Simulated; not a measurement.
# CdZr, PBE: a self-consistent calculation at fixed positions

Program: an electronic-structure code (development build), plane waves with its own PAW datasets. The cell is a crystal's, with a point defect. It was generated, and needn't be a real material.

## Input

Lengths are in Å, energies in eV and positions fractional. Keys for the starting density, mixing and convergence are left out.

```yaml
crystal:
  lattice:
    - [3.281189, -0.033921, -0.026829]
    - [-0.033921, 3.452209, 0.028586]
    - [-0.026829, 0.028586, 3.412449]
  atoms:
    - { symbol: Cd, position: [0.033187, 0.016812, 0.983521] }
    - { symbol: Zr, position: [0.623421, 0.516135, 0.474833] }
kpoints:
  mp_grid: { grid: [6, 5, 5], shift: [0.0, 0.5, 0.0] }
magnetization:
  spin_polarized: false
scf:
  occupations: { method: fermi_dirac }
  lower_state_search: "off"
hamiltonian:
  pseudopotentials: { kind: paw }
  xc: pbe
basis:
  ecutwfc: 420
```

## Result

- Free energy: -12437.9595 eV per cell, -6218.9798 eV per atom (its zero depends on the PAW datasets)
- Energy extrapolated to zero smearing: -12437.9436 eV per cell
- Valence electrons: 32
- k-points at the start of the run: 76
- Spin: not polarised

Electrons near each atom are the smooth valence density's integral over a sphere (radii in Å: Cd 1.40, Zr 1.40). The spheres may overlap, only waves up to 11 Å⁻¹ are summed, and the values aren't ionic charges.

| Atom | Electrons |
|---|---|
| Cd 1 | 19.13 |
| Zr 2 | 10.13 |

Long-wave Fourier components of the smooth valence density, as its integral over the cell times exp(-iG·r), in electrons:

| h k l | d, Å | Re | Im |
|---|---|---|---|
| 0 1 0 | 3.451 | 7.75 | -0.85 |
| 0 0 1 | 3.412 | 7.79 | 0.43 |
| 1 0 0 | 3.280 | 9.32 | 1.65 |
| 0 1 1 | 2.446 | 15.9 | 0.23 |
| 0 1 -1 | 2.407 | 15.2 | -3.44 |
| 1 -1 0 | 2.402 | 14.5 | -3.85 |
| 1 0 -1 | 2.384 | 13.1 | -6.84 |
| 1 1 0 | 2.354 | 13.1 | -6.62 |
| 1 0 1 | 2.346 | 14.3 | -3.55 |
| 1 -1 -1 | 1.986 | 6.76 | 0.45 |
| 1 -1 1 | 1.943 | 6.21 | 1.47 |
| 1 1 -1 | 1.938 | 6.50 | -1.01 |
| 1 1 1 | 1.938 | 6.35 | 0.12 |
| 0 2 0 | 1.726 | 9.61 | -2.04 |

This state isn't known to be the ground state.
